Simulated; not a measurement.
# W2Cl4, PBE with spin-orbit coupling: a self-consistent calculation at fixed positions

Program: an electronic-structure code (development build), plane waves with its own PAW datasets. The cell is a known structure type with other elements put in, at an estimated volume. It was generated, and needn't be a real material.

## Input

Lengths are in Å, energies in eV and positions fractional. Keys for the starting density, mixing and convergence are left out.

```yaml
crystal:
  lattice:
    - [0.0, 6.24164102, 0.0]
    - [3.60361494, 0.0, 0.0]
    - [0.0, 0.0, 5.83585448]
  atoms:
    - { symbol: W, position: [0.0, 0.0, 0.0], spin: 1, spin_axis: [0.0, 0.0, 1.0] }
    - { symbol: W, position: [0.5, 0.5, 0.0], spin: 1, spin_axis: [0.0, 0.0, 1.0] }
    - { symbol: Cl, position: [0.33335, 0.99995, 0.25] }
    - { symbol: Cl, position: [0.83335, 0.49995, 0.25] }
    - { symbol: Cl, position: [0.16665, 0.50005, 0.75] }
    - { symbol: Cl, position: [0.66665, 5.0e-05, 0.75] }
kpoints:
  mp_grid: { grid: [3, 5, 3], shift: [0.5, 0.5, 0.5] }
magnetization:
  noncollinear: true
  spin_orbit: true
scf:
  occupations: { method: fermi_dirac }
hamiltonian:
  pseudopotentials: { kind: paw_fr }
  xc: pbe
basis:
  ecutwfc: 420
```

## Result

- Free energy: -25136.0381 eV per cell, -4189.3397 eV per atom (its zero depends on the PAW datasets)
- Energy extrapolated to zero smearing: -25135.9637 eV per cell
- Valence electrons: 56
- k-points at the start of the run: 23
- Spin: spinor wavefunctions, with every site's spin moment under 0.01 μB

Electrons near each atom are the smooth valence density's integral over a sphere (radii in Å: W 1.40, Cl 1.28). The spheres may overlap, only waves up to 11 Å⁻¹ are summed, and the values aren't ionic charges.

| Atom | Electrons |
|---|---|
| W 1 | 12.24 |
| W 2 | 12.24 |
| Cl 3 | 6.29 |
| Cl 4 | 6.29 |
| Cl 5 | 6.29 |
| Cl 6 | 6.29 |

Long-wave Fourier components of the smooth valence density, as its integral over the cell times exp(-iG·r), in electrons:

| h k l | d, Å | Re | Im |
|---|---|---|---|
| 0 0 1 | 5.836 | 23.0 | 0.00 |
| 1 1 0 | 3.121 | 8.04 | 0.00 |
| 1 -1 0 | 3.121 | 8.03 | 0.00 |
| 2 0 0 | 3.121 | 8.05 | 0.00 |
| 0 0 2 | 2.918 | 0.95 | 0.00 |
| 1 1 1 | 2.752 | 2.74 | 0.00 |
| 1 1 -1 | 2.752 | 23.6 | 0.00 |
| 1 -1 1 | 2.752 | 2.75 | 0.00 |
| 1 -1 -1 | 2.752 | 23.6 | 0.00 |
| 2 0 1 | 2.752 | 23.6 | 0.00 |
| 2 0 -1 | 2.752 | 2.75 | 0.00 |
| 1 1 2 | 2.131 | 12.3 | 0.00 |
| 1 1 -2 | 2.131 | 12.2 | 0.00 |
| 1 -1 2 | 2.131 | 12.3 | 0.00 |

This state isn't known to be the ground state.
